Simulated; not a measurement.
# Sm3O5Be2, r2SCAN: a self-consistent calculation at fixed positions

Program: an electronic-structure code (development build), plane waves with its own PAW datasets. The cell is a stack of two films. It was generated, and needn't be a real material.

## Input

Lengths are in Å, energies in eV and positions fractional. Keys for the starting density, mixing and convergence are left out.

```yaml
crystal:
  lattice:
    - [3.184355, 0.01625, -0.002935]
    - [1.606249, 2.720933, -0.025147]
    - [-0.014464, -0.134728, 15.302538]
  atoms:
    - { symbol: Sm, position: [0.459461, 0.603666, 0.180003] }
    - { symbol: Sm, position: [0.77706, 0.936463, 0.421702] }
    - { symbol: Sm, position: [0.08743, 0.293776, 0.664564] }
    - { symbol: O, position: [0.809689, 0.938369, 0.058466] }
    - { symbol: O, position: [0.146633, 0.260612, 0.302018] }
    - { symbol: O, position: [0.451776, 0.624828, 0.545673] }
    - { symbol: Be, position: [0.188251, 0.368254, 0.935771] }
    - { symbol: Be, position: [0.535289, 0.680675, 0.831779] }
    - { symbol: O, position: [0.152941, 0.367437, 0.810208] }
    - { symbol: O, position: [0.541964, 0.682281, 0.913174] }
kpoints:
  mp_grid: { grid: [7, 7, 2], shift: [0.5, 0.5, 0.0] }
magnetization:
  spin_polarized: false
scf:
  occupations: { method: gaussian, width: 0.1192 }
  lower_state_search: standard
hamiltonian:
  pseudopotentials: { kind: paw }
  xc: r2scan
basis:
  ecutwfc: 500
```

## Result

- Free energy: -27795.6961 eV per cell, -2779.5696 eV per atom (its zero depends on the PAW datasets)
- Energy extrapolated to zero smearing: -27795.6593 eV per cell
- Valence electrons: 82
- k-points at the start of the run: 50
- Spin: not polarised

Electrons near each atom are the smooth valence density's integral over a sphere (radii in Å: Sm 1.40, O 0.95, Be 1.31). The spheres may overlap, only waves up to 11 Å⁻¹ are summed, and the values aren't ionic charges.

| Atom | Electrons |
|---|---|
| Sm 1 | 13.77 |
| Sm 2 | 13.82 |
| Sm 3 | 13.96 |
| O 4 | 5.50 |
| O 5 | 5.62 |
| O 6 | 5.61 |
| Be 7 | 2.15 |
| Be 8 | 5.19 |
| O 9 | 5.79 |
| O 10 | 6.02 |

Long-wave Fourier components of the smooth valence density, as its integral over the cell times exp(-iG·r), in electrons:

| h k l | d, Å | Re | Im |
|---|---|---|---|
| 0 0 1 | 15.301 | -7.10 | -3.13 |
| 0 0 2 | 7.650 | -4.56 | -3.58 |
| 0 0 3 | 5.100 | -3.32 | -2.30 |
| 0 0 4 | 3.825 | -11.0 | 13.4 |
| 0 0 5 | 3.060 | 3.66 | -7.73 |
| 1 1 0 | 2.759 | -3.86 | -4.90 |
| 1 0 0 | 2.734 | -1.56 | -1.57 |
| 1 1 -1 | 2.720 | -3.41 | 7.50 |
| 0 1 0 | 2.712 | -5.51 | 1.60 |
| 1 1 1 | 2.710 | 11.2 | -12.2 |
| 1 0 1 | 2.695 | 0.56 | 7.49 |
| 1 0 -1 | 2.688 | -12.6 | -7.68 |
| 0 1 -1 | 2.679 | -12.6 | 10.7 |
| 0 1 1 | 2.663 | 4.34 | -0.04 |

This state isn't known to be the ground state.
